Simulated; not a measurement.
# Si2Ca2, a composed functional: a self-consistent calculation at fixed positions

Program: an electronic-structure code (development build), plane waves with its own PAW datasets. The cell matches entry 1537395 of the Crystallography Open Database, at 0.997 times its volume per atom.

## Input

Lengths are in Å, energies in eV and positions fractional. Keys for the starting density, mixing and convergence are left out.

```yaml
crystal:
  lattice:
    - [-3.905418, 0.0, 0.0]
    - [0.0, -4.584621, 0.0]
    - [0.0, 2.29231, 5.391175]
  atoms:
    - { symbol: Si, position: [0.75, 0.07, 0.14] }
    - { symbol: Si, position: [0.25, 0.93, 0.86] }
    - { symbol: Ca, position: [0.75, 0.36, 0.72] }
    - { symbol: Ca, position: [0.25, 0.64, 0.28] }
kpoints:
  mp_grid: { grid: [5, 4, 4], shift: [0.0, 0.0, 0.0] }
magnetization:
  spin_polarized: false
scf:
  occupations: { method: methfessel_paxton, width: 0.0223 }
  lower_state_search: "off"
hamiltonian:
  pseudopotentials: { kind: paw }
  xc: { exchange: r2scan, correlation: pbe }
basis:
  ecutwfc: 500
```

## Result

- Free energy: -4924.2923 eV per cell, -1231.0731 eV per atom (its zero depends on the PAW datasets)
- Energy extrapolated to zero smearing: -4924.2921 eV per cell
- Valence electrons: 28
- k-points at the start of the run: 21
- Spin: not polarised

Electrons near each atom are the smooth valence density's integral over a sphere (radii in Å: Si 1.40, Ca 1.40). The spheres may overlap, only waves up to 11 Å⁻¹ are summed, and the values aren't ionic charges.

| Atom | Electrons |
|---|---|
| Si 1 | 3.34 |
| Si 2 | 3.34 |
| Ca 3 | 8.42 |
| Ca 4 | 8.42 |

Long-wave Fourier components of the smooth valence density, as its integral over the cell times exp(-iG·r), in electrons:

| h k l | d, Å | Re | Im |
|---|---|---|---|
| 0 0 1 | 5.391 | 0.60 | 0.00 |
| 0 1 -1 | 4.219 | -5.15 | 0.00 |
| 0 1 0 | 4.219 | -5.15 | 0.00 |
| 1 0 1 | 3.163 | -9.26 | 0.00 |
| 1 0 -1 | 3.163 | 9.26 | 0.00 |
| 1 1 0 | 2.866 | 9.15 | 0.00 |
| 1 1 -1 | 2.866 | -9.15 | 0.00 |
| 1 -1 0 | 2.866 | -9.15 | 0.00 |
| 1 -1 1 | 2.866 | 9.15 | 0.00 |
| 0 1 -2 | 2.829 | 9.74 | 0.00 |
| 0 1 1 | 2.829 | 9.74 | 0.00 |
| 0 0 2 | 2.696 | -9.96 | 0.00 |
| 0 2 -1 | 2.292 | 8.85 | 0.00 |
| 1 1 1 | 2.291 | 4.55 | 0.00 |

This state isn't known to be the ground state.
